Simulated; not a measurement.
# SeLi2, PBEsol: a self-consistent calculation at fixed positions

Program: an electronic-structure code (development build), plane waves with its own PAW datasets. The cell is a known structure type with other elements put in, then strained and with its atoms displaced. It was generated, and needn't be a real material.

## Input

Lengths are in Å, energies in eV and positions fractional. Keys for the starting density, mixing and convergence are left out.

```yaml
crystal:
  lattice:
    - [-0.029264, 2.842654, 2.92741]
    - [2.866018, -0.025629, 2.923775]
    - [2.885782, 2.858784, -0.045393]
  atoms:
    - { symbol: Se, position: [0.987675, 0.008173, 0.018067] }
    - { symbol: Li, position: [0.243004, 0.234795, 0.266151] }
    - { symbol: Li, position: [0.766089, 0.742343, 0.734839] }
kpoints:
  mp_grid: { grid: [5, 5, 5], shift: [0.0, 0.0, 0.0] }
magnetization:
  spin_polarized: false
scf:
  occupations: { method: gaussian, width: 0.0116 }
  lower_state_search: "off"
hamiltonian:
  pseudopotentials: { kind: paw }
  xc: pbesol
basis:
  ecutwfc: 420
```

## Result

- Free energy: -5833.8964 eV per cell, -1944.6321 eV per atom (its zero depends on the PAW datasets)
- Energy extrapolated to zero smearing: -5833.8964 eV per cell
- Valence electrons: 22
- k-points at the start of the run: 63
- Spin: not polarised

Electrons near each atom are the smooth valence density's integral over a sphere (radii in Å: Se 1.40, Li 1.40). The spheres may overlap, only waves up to 11 Å⁻¹ are summed, and the values aren't ionic charges.

| Atom | Electrons |
|---|---|
| Se 1 | 15.19 |
| Li 2 | 2.96 |
| Li 3 | 2.95 |

Long-wave Fourier components of the smooth valence density, as its integral over the cell times exp(-iG·r), in electrons:

| h k l | d, Å | Re | Im |
|---|---|---|---|
| 0 0 1 | 3.379 | 11.3 | -1.34 |
| 1 0 0 | 3.355 | 12.0 | 0.91 |
| 0 1 0 | 3.350 | 11.8 | -0.60 |
| 1 1 1 | 3.311 | 11.6 | -1.03 |
| 1 1 0 | 2.948 | 7.17 | 0.12 |
| 0 1 1 | 2.890 | 6.90 | -2.01 |
| 1 0 1 | 2.863 | 6.97 | -0.27 |
| 1 0 -1 | 2.081 | 10.9 | 1.45 |
| 0 1 -1 | 2.069 | 11.0 | 0.72 |
| 1 2 1 | 2.047 | 10.8 | -0.76 |
| 2 1 1 | 2.039 | 10.9 | -0.05 |
| 1 -1 0 | 2.038 | 10.8 | 0.71 |
| 1 1 2 | 2.031 | 10.7 | -1.45 |
| 1 1 -1 | 1.784 | 7.29 | 0.97 |

This state isn't known to be the ground state.
